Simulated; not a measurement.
# H2Y2As, r2SCAN: a self-consistent calculation at fixed positions

Program: an electronic-structure code (development build), plane waves with its own PAW datasets. The cell is a known structure type with other elements put in, then strained and with its atoms displaced. It was generated, and needn't be a real material.

## Input

Lengths are in Å, energies in eV and positions fractional. Keys for the starting density, mixing and convergence are left out.

```yaml
crystal:
  lattice:
    - [1.947664, 3.364585, -0.000196]
    - [-1.940786, 3.360613, -0.002364]
    - [0.003558, -0.002425, 6.382286]
  atoms:
    - { symbol: H, position: [0.365194, 0.353409, 0.617768] }
    - { symbol: H, position: [0.651209, 0.68649, 0.414707] }
    - { symbol: "Y", position: [0.32695, 0.335702, 0.195401] }
    - { symbol: "Y", position: [0.675325, 0.675219, 0.779457] }
    - { symbol: As, position: [0.996125, 0.987003, 0.012889] }
kpoints:
  mp_grid: { grid: [5, 5, 3], shift: [0.5, 0.0, 0.5] }
magnetization:
  spin_polarized: false
scf:
  occupations: { method: cold, width: 0.1381 }
  lower_state_search: "off"
hamiltonian:
  pseudopotentials: { kind: paw }
  xc: r2scan
basis:
  ecutwfc: 500
```

## Result

- Free energy: -12619.4194 eV per cell, -2523.8839 eV per atom (its zero depends on the PAW datasets)
- Energy extrapolated to zero smearing: -12619.4183 eV per cell
- Valence electrons: 39
- k-points at the start of the run: 38
- Spin: not polarised

Electrons near each atom are the smooth valence density's integral over a sphere (radii in Å: H 0.66, Y 1.40, As 1.40). The spheres may overlap, only waves up to 11 Å⁻¹ are summed, and the values aren't ionic charges.

| Atom | Electrons |
|---|---|
| H 1 | 0.63 |
| H 2 | 0.62 |
| Y 3 | 9.12 |
| Y 4 | 8.98 |
| As 5 | 14.84 |

Long-wave Fourier components of the smooth valence density, as its integral over the cell times exp(-iG·r), in electrons:

| h k l | d, Å | Re | Im |
|---|---|---|---|
| 0 0 1 | 6.382 | 16.8 | -0.58 |
| 1 0 0 | 3.369 | 4.46 | 0.36 |
| 0 1 0 | 3.363 | 4.36 | 1.21 |
| 1 1 0 | 3.363 | 3.68 | 1.55 |
| 0 0 2 | 3.191 | 1.40 | -3.34 |
| 1 0 1 | 2.980 | 1.44 | -1.56 |
| 1 0 -1 | 2.979 | 17.7 | 0.42 |
| 0 1 -1 | 2.977 | 17.2 | 0.82 |
| 1 1 -1 | 2.976 | 1.47 | 2.99 |
| 1 1 1 | 2.974 | 16.5 | 0.63 |
| 0 1 1 | 2.974 | 1.41 | -0.79 |
| 1 0 2 | 2.318 | 6.77 | -0.88 |
| 0 1 -2 | 2.317 | 15.1 | 0.87 |
| 1 0 -2 | 2.316 | 15.0 | 0.64 |

This state isn't known to be the ground state.
